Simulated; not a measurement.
# Pd2B2Lu, PBE with spin-orbit coupling: a self-consistent calculation at fixed positions

Program: an electronic-structure code (development build), plane waves with its own PAW datasets. The cell is a known structure type with other elements put in, at an estimated volume. It was generated, and needn't be a real material.

## Input

Lengths are in Å, energies in eV and positions fractional. Keys for the starting density, mixing and convergence are left out.

```yaml
crystal:
  lattice:
    - [0.0, 3.76019281, 0.0]
    - [3.76019281, 0.0, 0.0]
    - [1.8800964, 1.8800964, -4.52896773]
  atoms:
    - { symbol: Pd, position: [0.75, 0.25, 0.5], spin: 1, spin_axis: [0.35799, 0.35799, -0.86237] }
    - { symbol: Pd, position: [0.25, 0.75, 0.5], spin: 1, spin_axis: [0.35799, 0.35799, -0.86237] }
    - { symbol: B, position: [0.375, 0.375, 0.25] }
    - { symbol: B, position: [0.625, 0.625, 0.75] }
    - { symbol: Lu, position: [0.0, 0.0, 0.0] }
kpoints:
  mp_grid: { grid: [5, 5, 4], shift: [0.5, 0.5, 0.0] }
magnetization:
  noncollinear: true
  spin_orbit: true
scf:
  occupations: { method: fermi_dirac, width: 0.0237 }
hamiltonian:
  pseudopotentials: { kind: paw_fr }
  xc: pbe
basis:
  ecutwfc: 420
```

## Result

- Free energy: -29012.6561 eV per cell, -5802.5312 eV per atom (its zero depends on the PAW datasets)
- Energy extrapolated to zero smearing: -29012.6530 eV per cell
- Valence electrons: 67
- k-points at the start of the run: 33
- Spin: spinor wavefunctions, with every site's spin moment under 0.01 μB

Electrons near each atom are the smooth valence density's integral over a sphere (radii in Å: Pd 1.40, B 1.15, Lu 1.40). The spheres may overlap, only waves up to 11 Å⁻¹ are summed, and the values aren't ionic charges.

| Atom | Electrons |
|---|---|
| Pd 1 | 17.87 |
| Pd 2 | 17.87 |
| B 3 | 2.84 |
| B 4 | 2.84 |
| Lu 5 | 22.97 |

Long-wave Fourier components of the smooth valence density, as its integral over the cell times exp(-iG·r), in electrons:

| h k l | d, Å | Re | Im |
|---|---|---|---|
| 0 0 1 | 4.529 | -8.60 | 0.00 |
| 0 1 0 | 3.473 | 16.2 | 0.00 |
| 1 0 0 | 3.473 | 16.2 | 0.00 |
| 0 1 1 | 3.473 | 16.2 | 0.00 |
| 1 0 1 | 3.473 | 16.2 | 0.00 |
| 1 1 1 | 2.659 | -2.84 | 0.00 |
| 1 -1 0 | 2.659 | -2.84 | 0.00 |
| 0 1 -1 | 2.354 | 15.7 | 0.00 |
| 1 0 -1 | 2.354 | 15.7 | 0.00 |
| 0 1 2 | 2.354 | 15.6 | 0.00 |
| 1 0 2 | 2.354 | 15.6 | 0.00 |
| 1 1 0 | 2.293 | 31.9 | 0.00 |
| 1 -1 1 | 2.293 | 31.9 | 0.00 |
| 1 -1 -1 | 2.293 | 31.9 | 0.00 |

This state isn't known to be the ground state.
